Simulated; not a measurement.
# Nb2Br8, a composed functional: a self-consistent calculation at fixed positions

Program: an electronic-structure code (development build), plane waves with its own PAW datasets. The cell matches entry 7702079 of the Crystallography Open Database, at 1.030 times its volume per atom.

## Input

Lengths are in Å, energies in eV and positions fractional. Keys for the starting density, mixing and convergence are left out.

```yaml
crystal:
  lattice:
    - [-4.53094589, 3.62651996, 4.72401423]
    - [4.16601662, -3.62651996, 4.72401423]
    - [4.53094589, 3.62651996, -4.72401423]
  atoms:
    - { symbol: Nb, position: [0.2168, 0.0, 0.2168] }
    - { symbol: Nb, position: [0.7832, 0.0, 0.7832] }
    - { symbol: Br, position: [0.2175, 0.2574, 0.0399] }
    - { symbol: Br, position: [0.7825, 0.7426, 0.9601] }
    - { symbol: Br, position: [0.29182, 0.74746, 0.98544] }
    - { symbol: Br, position: [0.23798, 0.25254, 0.54436] }
    - { symbol: Br, position: [0.70818, 0.25254, 0.01456] }
    - { symbol: Br, position: [0.76202, 0.74746, 0.45564] }
    - { symbol: Br, position: [0.6951, 0.2212, 0.5261] }
    - { symbol: Br, position: [0.3049, 0.7788, 0.4739] }
kpoints:
  mp_grid: { grid: [3, 3, 3], shift: [0.0, 0.0, 0.0] }
magnetization:
  spin_polarized: false
scf:
  occupations: { method: tetrahedron }
  lower_state_search: "off"
hamiltonian:
  pseudopotentials: { kind: paw }
  xc: { exchange: r2scan, correlation: pbesol }
basis:
  ecutwfc: 500
```

## Result

- Free energy: -31545.0068 eV per cell, -3154.5007 eV per atom (its zero depends on the PAW datasets)
- Valence electrons: 82
- k-points at the start of the run: 10
- Spin: not polarised

Electrons near each atom are the smooth valence density's integral over a sphere (radii in Å: Nb 1.40, Br 1.40). The spheres may overlap, only waves up to 11 Å⁻¹ are summed, and the values aren't ionic charges.

| Atom | Electrons |
|---|---|
| Nb 1 | 11.10 |
| Nb 2 | 11.10 |
| Br 3 | 6.15 |
| Br 4 | 6.15 |
| Br 5 | 6.13 |
| Br 6 | 6.13 |
| Br 7 | 6.13 |
| Br 8 | 6.13 |
| Br 9 | 6.13 |
| Br 10 | 6.13 |

Long-wave Fourier components of the smooth valence density, as its integral over the cell times exp(-iG·r), in electrons:

| h k l | d, Å | Re | Im |
|---|---|---|---|
| 1 0 -1 | 6.523 | 24.4 | 0.00 |
| 0 1 0 | 6.277 | 22.7 | 0.00 |
| 0 1 -1 | 5.753 | 0.83 | 0.00 |
| 1 0 0 | 5.753 | 0.83 | 0.00 |
| 0 0 1 | 5.569 | 4.26 | 0.00 |
| 1 -1 0 | 5.569 | 4.26 | 0.00 |
| 1 1 -1 | 4.724 | 20.9 | 0.00 |
| 1 -1 -1 | 4.345 | 17.3 | 0.00 |
| 1 1 -2 | 3.647 | 3.11 | 0.00 |
| 2 0 -1 | 3.647 | 3.11 | 0.00 |
| 1 -1 1 | 3.627 | -14.0 | 0.00 |
| 0 2 -1 | 3.559 | 2.22 | 0.00 |
| 1 1 0 | 3.559 | 2.22 | 0.00 |
| 1 0 -2 | 3.507 | 4.56 | 0.00 |

This state isn't known to be the ground state.
